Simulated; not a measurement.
# Pd2V, r2SCAN: a self-consistent calculation at fixed positions

Program: an electronic-structure code (development build), plane waves with its own PAW datasets. The cell is a known structure type with other elements put in, at an estimated volume. It was generated, and needn't be a real material.

## Input

Lengths are in Å, energies in eV and positions fractional. Keys for the starting density, mixing and convergence are left out.

```yaml
crystal:
  lattice:
    - [0.0, 0.0, 3.78495]
    - [2.719187, 0.0, 0.0]
    - [1.359594, 4.145018, -1.892475]
  atoms:
    - { symbol: Pd, position: [0.341, 0.659, 0.682] }
    - { symbol: Pd, position: [0.659, 0.341, 0.318] }
    - { symbol: V, position: [0.0, 0.0, 0.0] }
kpoints:
  mp_grid: { grid: [5, 7, 4], shift: [0.0, 0.5, 0.5] }
magnetization:
  spin_polarized: false
scf:
  occupations: { method: gaussian, width: 0.0489 }
  lower_state_search: "off"
hamiltonian:
  pseudopotentials: { kind: paw }
  xc: r2scan
basis:
  ecutwfc: 500
```

## Result

- Free energy: -16889.3794 eV per cell, -5629.7931 eV per atom (its zero depends on the PAW datasets)
- Energy extrapolated to zero smearing: -16889.3774 eV per cell
- Valence electrons: 49
- k-points at the start of the run: 70
- Spin: not polarised

Electrons near each atom are the smooth valence density's integral over a sphere (radii in Å: Pd 1.40, V 1.40). The spheres may overlap, only waves up to 11 Å⁻¹ are summed, and the values aren't ionic charges.

| Atom | Electrons |
|---|---|
| Pd 1 | 17.54 |
| Pd 2 | 17.54 |
| V 3 | 12.19 |

Long-wave Fourier components of the smooth valence density, as its integral over the cell times exp(-iG·r), in electrons:

| h k l | d, Å | Re | Im |
|---|---|---|---|
| 0 0 1 | 4.145 | -1.69 | 0.00 |
| 1 0 0 | 3.443 | -4.82 | 0.00 |
| 1 0 -1 | 3.443 | -4.83 | 0.00 |
| 0 1 1 | 2.584 | -3.73 | 0.00 |
| 0 1 0 | 2.584 | -3.73 | 0.00 |
| 1 0 1 | 2.232 | 23.4 | 0.00 |
| 1 0 -2 | 2.232 | 23.4 | 0.00 |
| 1 1 0 | 2.208 | 23.2 | 0.00 |
| 1 -1 -1 | 2.208 | 23.2 | 0.00 |
| 0 0 2 | 2.072 | -4.34 | 0.00 |
| 1 1 1 | 1.949 | -0.42 | 0.00 |
| 1 -1 0 | 1.949 | -0.42 | 0.00 |
| 1 -1 -2 | 1.949 | -0.42 | 0.00 |
| 1 1 -1 | 1.949 | -0.42 | 0.00 |

This state isn't known to be the ground state.
